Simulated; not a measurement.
# Pd3La, PBE: a self-consistent calculation at fixed positions

Program: an electronic-structure code (development build), plane waves with its own PAW datasets. The cell matches entry 1538987 of the Crystallography Open Database, at 0.991 times its volume per atom.

## Input

Lengths are in Å, energies in eV and positions fractional. Keys for the starting density, mixing and convergence are left out.

```yaml
crystal:
  lattice:
    - [4.21234824, 0.0, 0.0]
    - [0.0, 4.21234824, 0.0]
    - [0.0, 0.0, 4.21234824]
  atoms:
    - { symbol: Pd, position: [0.0, 0.5, 0.5] }
    - { symbol: Pd, position: [0.5, 0.0, 0.5] }
    - { symbol: Pd, position: [0.5, 0.5, 0.0] }
    - { symbol: La, position: [0.0, 0.0, 0.0] }
kpoints:
  mp_grid: { grid: [4, 4, 4], shift: [0.5, 0.5, 0.5] }
magnetization:
  spin_polarized: true
scf:
  occupations: { method: fermi_dirac }
hamiltonian:
  pseudopotentials: { kind: paw }
  xc: pbe
basis:
  ecutwfc: 420
```

## Result

- Free energy: -27171.7810 eV per cell, -6792.9452 eV per atom (its zero depends on the PAW datasets)
- Energy extrapolated to zero smearing: -27171.7353 eV per cell
- Valence electrons: 65
- k-points at the start of the run: 4
- Spin: collinear, with every site's spin moment under 0.01 μB

Electrons near each atom are the smooth valence density's integral over a sphere (radii in Å: Pd 1.40, La 1.40). The spheres may overlap, only waves up to 11 Å⁻¹ are summed, and the values aren't ionic charges.

| Atom | Electrons |
|---|---|
| Pd 1 | 17.28 |
| Pd 2 | 17.28 |
| Pd 3 | 17.28 |
| La 4 | 8.41 |

Long-wave Fourier components of the smooth valence density, as its integral over the cell times exp(-iG·r), in electrons:

| h k l | d, Å | Re | Im |
|---|---|---|---|
| 0 0 1 | 4.212 | -8.01 | 0.00 |
| 0 1 0 | 4.212 | -8.01 | 0.00 |
| 1 0 0 | 4.212 | -8.01 | 0.00 |
| 0 1 1 | 2.979 | -7.61 | 0.00 |
| 0 1 -1 | 2.979 | -7.61 | 0.00 |
| 1 0 1 | 2.979 | -7.61 | 0.00 |
| 1 0 -1 | 2.979 | -7.61 | 0.00 |
| 1 1 0 | 2.979 | -7.61 | 0.00 |
| 1 -1 0 | 2.979 | -7.61 | 0.00 |
| 1 1 1 | 2.432 | 31.2 | 0.00 |
| 1 1 -1 | 2.432 | 31.2 | 0.00 |
| 1 -1 1 | 2.432 | 31.2 | 0.00 |
| 1 -1 -1 | 2.432 | 31.2 | 0.00 |
| 0 0 2 | 2.106 | 25.6 | 0.00 |

This state isn't known to be the ground state.
